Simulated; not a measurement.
# Ba2Zr2F12, r2SCAN: a self-consistent calculation at fixed positions

Program: an electronic-structure code (development build), plane waves with its own PAW datasets. The cell is strained, with displaced atoms. It was generated, and needn't be a real material.

## Input

Lengths are in Å, energies in eV and positions fractional. Keys for the starting density, mixing and convergence are left out.

```yaml
crystal:
  lattice:
    - [3.929189, 5.736814, 0.021389]
    - [3.795742, -5.646561, 0.018713]
    - [-0.028773, -0.001298, -5.529523]
  atoms:
    - { symbol: Ba, position: [0.2319, 0.747569, 0.546566] }
    - { symbol: Ba, position: [0.752061, 0.259763, 0.452978] }
    - { symbol: Zr, position: [0.251585, 0.25359, 0.994124] }
    - { symbol: Zr, position: [0.737103, 0.751897, 0.011583] }
    - { symbol: F, position: [0.438399, 0.581395, 0.857821] }
    - { symbol: F, position: [0.073164, 0.933929, 0.83128] }
    - { symbol: F, position: [0.571878, 0.453116, 0.154999] }
    - { symbol: F, position: [0.939369, 0.061304, 0.157134] }
    - { symbol: F, position: [0.670568, 0.929796, 0.753804] }
    - { symbol: F, position: [0.831695, 0.565441, 0.744718] }
    - { symbol: F, position: [0.955901, 0.695613, 0.242993] }
    - { symbol: F, position: [0.565942, 0.808084, 0.249894] }
    - { symbol: F, position: [0.32129, 0.084611, 0.239723] }
    - { symbol: F, position: [0.16408, 0.40665, 0.24591] }
    - { symbol: F, position: [0.073963, 0.323463, 0.752717] }
    - { symbol: F, position: [0.429914, 0.167824, 0.759714] }
kpoints:
  mp_grid: { grid: [3, 3, 3], shift: [0.0, 0.0, 0.5] }
magnetization:
  spin_polarized: false
scf:
  occupations: { method: fermi_dirac }
  lower_state_search: "off"
hamiltonian:
  pseudopotentials: { kind: paw }
  xc: r2scan
basis:
  ecutwfc: 500
```

## Result

- Free energy: -30067.0790 eV per cell, -1879.1924 eV per atom (its zero depends on the PAW datasets)
- Energy extrapolated to zero smearing: -30067.0790 eV per cell
- Valence electrons: 128
- k-points at the start of the run: 14
- Spin: not polarised

Electrons near each atom are the smooth valence density's integral over a sphere (radii in Å: Ba 1.40, Zr 1.40, F 0.96). The spheres may overlap, only waves up to 11 Å⁻¹ are summed, and the values aren't ionic charges.

| Atom | Electrons |
|---|---|
| Ba 1 | 7.34 |
| Ba 2 | 7.32 |
| Zr 3 | 10.36 |
| Zr 4 | 10.24 |
| F 5 | 6.79 |
| F 6 | 6.77 |
| F 7 | 6.80 |
| F 8 | 6.78 |
| F 9 | 6.76 |
| F 10 | 6.75 |
| F 11 | 6.76 |
| F 12 | 6.80 |
| F 13 | 6.79 |
| F 14 | 6.79 |
| F 15 | 6.78 |
| F 16 | 6.77 |

Long-wave Fourier components of the smooth valence density, as its integral over the cell times exp(-iG·r), in electrons:

| h k l | d, Å | Re | Im |
|---|---|---|---|
| 1 0 0 | 6.461 | 1.02 | -1.50 |
| 0 1 0 | 6.322 | 0.02 | 0.74 |
| 1 -1 0 | 5.691 | 21.7 | 0.13 |
| 0 0 1 | 5.529 | 21.0 | -0.33 |
| 1 0 -1 | 4.220 | -2.63 | -0.36 |
| 1 0 1 | 4.183 | -2.32 | -1.21 |
| 0 1 -1 | 4.179 | -0.51 | -0.54 |
| 0 1 1 | 4.145 | 0.79 | 1.16 |
| 1 -1 -1 | 3.966 | 33.2 | 5.20 |
| 1 -1 1 | 3.965 | 34.4 | -1.63 |
| 1 1 0 | 3.861 | -18.4 | -2.39 |
| 2 -1 0 | 3.437 | -3.20 | -2.63 |
| 1 -2 0 | 3.374 | 0.81 | -1.14 |
| 2 0 0 | 3.231 | -1.33 | -4.62 |

This state isn't known to be the ground state.
